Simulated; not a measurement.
# Tl4Nd2Au2, r2SCAN: a self-consistent calculation at fixed positions

Program: an electronic-structure code (development build), plane waves with its own PAW datasets. The cell is a known structure type with other elements put in, at an estimated volume. It was generated, and needn't be a real material.

## Input

Lengths are in Å, energies in eV and positions fractional. Keys for the starting density, mixing and convergence are left out.

```yaml
crystal:
  lattice:
    - [4.57763, 0.0, 0.0]
    - [0.0, 4.57763, 0.0]
    - [0.0, 0.0, 9.80679]
  atoms:
    - { symbol: Tl, position: [0.25, 0.25, 0.8174] }
    - { symbol: Tl, position: [0.75, 0.75, 0.1826] }
    - { symbol: Nd, position: [0.75, 0.75, 0.7617] }
    - { symbol: Nd, position: [0.25, 0.25, 0.2383] }
    - { symbol: Tl, position: [0.75, 0.25, 0.5] }
    - { symbol: Tl, position: [0.25, 0.75, 0.5] }
    - { symbol: Au, position: [0.75, 0.25, 0.0] }
    - { symbol: Au, position: [0.25, 0.75, 0.0] }
kpoints:
  mp_grid: { grid: [4, 4, 2], shift: [0.5, 0.5, 0.0] }
magnetization:
  spin_polarized: false
scf:
  occupations: { method: cold, width: 0.0296 }
hamiltonian:
  pseudopotentials: { kind: paw }
  xc: r2scan
basis:
  ecutwfc: 500
```

## Result

- Free energy: -86848.7587 eV per cell, -10856.0948 eV per atom (its zero depends on the PAW datasets)
- Energy extrapolated to zero smearing: -86848.7581 eV per cell
- Valence electrons: 118
- k-points at the start of the run: 16 (the crystal's symmetry wasn't imposed)
- Spin: not polarised

Electrons near each atom are the smooth valence density's integral over a sphere (radii in Å: Tl 1.40, Nd 1.40, Au 1.40). The spheres may overlap, only waves up to 11 Å⁻¹ are summed, and the values aren't ionic charges.

| Atom | Electrons |
|---|---|
| Tl 1 | 11.42 |
| Tl 2 | 11.42 |
| Nd 3 | 11.48 |
| Nd 4 | 11.48 |
| Tl 5 | 11.32 |
| Tl 6 | 11.32 |
| Au 7 | 17.90 |
| Au 8 | 17.90 |

Long-wave Fourier components of the smooth valence density, as its integral over the cell times exp(-iG·r), in electrons:

| h k l | d, Å | Re | Im |
|---|---|---|---|
| 0 0 1 | 9.807 | 23.8 | 0.00 |
| 0 0 2 | 4.903 | 18.1 | 0.00 |
| 0 1 1 | 4.148 | -1.22 | 0.00 |
| 0 1 -1 | 4.148 | 1.22 | 0.00 |
| 1 0 1 | 4.148 | -1.23 | 0.00 |
| 1 0 -1 | 4.148 | 1.23 | 0.00 |
| 0 1 2 | 3.346 | 9.30 | 0.00 |
| 0 1 -2 | 3.346 | -9.30 | 0.00 |
| 1 0 2 | 3.346 | 9.31 | 0.00 |
| 1 0 -2 | 3.346 | -9.31 | 0.00 |
| 0 0 3 | 3.269 | -7.56 | 0.00 |
| 1 1 0 | 3.237 | 10.9 | 0.00 |
| 1 -1 0 | 3.237 | -10.9 | 0.00 |
| 1 1 1 | 3.074 | 3.06 | 0.00 |

This state isn't known to be the ground state.
